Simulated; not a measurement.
# HgSnCu2S4, LDA: a self-consistent calculation at fixed positions

Program: an electronic-structure code (development build), plane waves with its own PAW datasets. The cell is strained, with displaced atoms. It was generated, and needn't be a real material.

## Input

Lengths are in Å, energies in eV and positions fractional. Keys for the starting density, mixing and convergence are left out.

```yaml
crystal:
  lattice:
    - [-0.00048, 5.375056, -0.015625]
    - [5.368656, -0.00048, 0.006618]
    - [2.677647, 2.702493, -5.246603]
  atoms:
    - { symbol: Hg, position: [0.979172, 0.005925, 0.975503] }
    - { symbol: Sn, position: [0.441172, 0.483521, 0.026705] }
    - { symbol: Cu, position: [0.228839, 0.734701, 0.529884] }
    - { symbol: Cu, position: [0.769588, 0.279428, 0.475385] }
    - { symbol: S, position: [0.613957, 0.595224, 0.259988] }
    - { symbol: S, position: [0.371081, 0.862965, 0.727041] }
    - { symbol: S, position: [0.13956, 0.14545, 0.263073] }
    - { symbol: S, position: [0.919267, 0.395258, 0.689095] }
kpoints:
  mp_grid: { grid: [4, 4, 4], shift: [0.0, 0.5, 0.5] }
magnetization:
  spin_polarized: false
scf:
  occupations: { method: cold, width: 0.0568 }
  lower_state_search: "off"
hamiltonian:
  pseudopotentials: { kind: paw }
  xc: lda
basis:
  ecutwfc: 420
```

## Result

- Free energy: -35991.1487 eV per cell, -4498.8936 eV per atom (its zero depends on the PAW datasets)
- Energy extrapolated to zero smearing: -35991.1487 eV per cell
- Valence electrons: 96
- k-points at the start of the run: 32
- Spin: not polarised

Electrons near each atom are the smooth valence density's integral over a sphere (radii in Å: Hg 1.40, Sn 1.40, Cu 1.40, S 1.32). The spheres may overlap, only waves up to 11 Å⁻¹ are summed, and the values aren't ionic charges.

| Atom | Electrons |
|---|---|
| Hg 1 | 18.87 |
| Sn 2 | 12.92 |
| Cu 3 | 19.23 |
| Cu 4 | 19.09 |
| S 5 | 5.61 |
| S 6 | 5.67 |
| S 7 | 5.89 |
| S 8 | 5.74 |

Long-wave Fourier components of the smooth valence density, as its integral over the cell times exp(-iG·r), in electrons:

| h k l | d, Å | Re | Im |
|---|---|---|---|
| 0 0 1 | 5.242 | -9.21 | 0.95 |
| 1 0 1 | 4.794 | 6.15 | 3.23 |
| 0 1 0 | 4.783 | -0.80 | -1.90 |
| 0 1 1 | 4.774 | 3.42 | 3.83 |
| 1 0 0 | 4.772 | 10.7 | -3.26 |
| 1 -1 0 | 3.799 | -8.12 | 3.84 |
| 1 1 1 | 3.798 | -8.24 | 9.43 |
| 1 -1 1 | 3.085 | 49.6 | -5.11 |
| 1 1 2 | 3.079 | 47.9 | 14.3 |
| 1 1 0 | 3.072 | 47.6 | -6.71 |
| 1 -1 -1 | 3.067 | 50.9 | 16.0 |
| 1 0 2 | 2.938 | -2.17 | 5.27 |
| 0 1 -1 | 2.932 | 14.9 | -4.65 |
| 0 1 2 | 2.925 | 9.82 | 5.41 |

This state isn't known to be the ground state.
